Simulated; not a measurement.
# Se8Pr6, PBE: a self-consistent calculation at fixed positions

Program: an electronic-structure code (development build), plane waves with its own PAW datasets. The cell is a known structure type with other elements put in, then strained and with its atoms displaced. It was generated, and needn't be a real material.

## Input

Lengths are in Å, energies in eV and positions fractional. Keys for the starting density, mixing and convergence are left out.

```yaml
crystal:
  lattice:
    - [-4.391001, 4.265942, 4.463634]
    - [4.312757, -4.525505, 4.644953]
    - [4.386355, 4.520859, -4.723197]
  atoms:
    - { symbol: Se, position: [0.149692, 0.163641, 0.136746] }
    - { symbol: Se, position: [0.827657, 0.474951, 0.037632] }
    - { symbol: Se, position: [0.469082, 0.965773, 0.320645] }
    - { symbol: Se, position: [0.985265, 0.814454, 0.48109] }
    - { symbol: Se, position: [0.295068, 0.486004, 0.012123] }
    - { symbol: Se, position: [0.634327, 0.687154, 0.644623] }
    - { symbol: Se, position: [0.001354, 0.369987, 0.507832] }
    - { symbol: Se, position: [0.472114, 0.987483, 0.831518] }
    - { symbol: Pr, position: [0.250311, 0.602976, 0.423755] }
    - { symbol: Pr, position: [0.412309, 0.285378, 0.63857] }
    - { symbol: Pr, position: [0.757618, 0.852384, 0.137463] }
    - { symbol: Pr, position: [0.122844, 0.764913, 0.879102] }
    - { symbol: Pr, position: [0.615848, 0.345505, 0.238629] }
    - { symbol: Pr, position: [0.869814, 0.137444, 0.712237] }
kpoints:
  mp_grid: { grid: [3, 3, 3], shift: [0.0, 0.5, 0.0] }
magnetization:
  spin_polarized: false
scf:
  occupations: { method: fermi_dirac }
  lower_state_search: "off"
hamiltonian:
  pseudopotentials: { kind: paw }
  xc: pbe
basis:
  ecutwfc: 420
```

## Result

- Free energy: -85380.2272 eV per cell, -6098.5877 eV per atom (its zero depends on the PAW datasets)
- Energy extrapolated to zero smearing: -85378.8400 eV per cell
- Valence electrons: 206
- k-points at the start of the run: 14
- Spin: not polarised

Electrons near each atom are the smooth valence density's integral over a sphere (radii in Å: Se 1.40, Pr 1.40). The spheres may overlap, only waves up to 11 Å⁻¹ are summed, and the values aren't ionic charges.

| Atom | Electrons |
|---|---|
| Se 1 | 15.13 |
| Se 2 | 15.15 |
| Se 3 | 15.11 |
| Se 4 | 15.14 |
| Se 5 | 15.10 |
| Se 6 | 15.23 |
| Se 7 | 15.25 |
| Se 8 | 15.16 |
| Pr 9 | 10.65 |
| Pr 10 | 10.39 |
| Pr 11 | 10.40 |
| Pr 12 | 10.45 |
| Pr 13 | 10.48 |
| Pr 14 | 10.45 |

Long-wave Fourier components of the smooth valence density, as the integral over the cell of the density times exp(-iG·r), in electrons:

| h k l | d, Å | Re | Im |
|---|---|---|---|
| 0 1 -1 | 6.507 | 4.65 | -11.7 |
| 1 0 -1 | 6.343 | -2.59 | -0.79 |
| 0 1 0 | 6.232 | -4.98 | 2.73 |
| 1 -1 0 | 6.183 | -6.58 | 3.38 |
| 0 0 1 | 6.172 | -2.21 | -3.38 |
| 1 0 0 | 6.140 | 0.51 | -4.38 |
| 1 1 -1 | 4.548 | 0.72 | -9.96 |
| 1 -1 1 | 4.388 | -3.77 | -6.53 |
| 1 -1 -1 | 4.349 | 6.65 | -3.90 |
| 1 1 -2 | 3.758 | 20.8 | 6.82 |
| 0 2 -1 | 3.714 | 15.9 | 6.02 |
| 0 1 -2 | 3.676 | -22.0 | -9.37 |
| 1 -2 1 | 3.659 | 18.6 | 4.07 |
| 1 0 -2 | 3.635 | 19.7 | -3.22 |

This state isn't known to be the ground state. Spin polarisation was switched off, and a magnetic state may lie much lower.
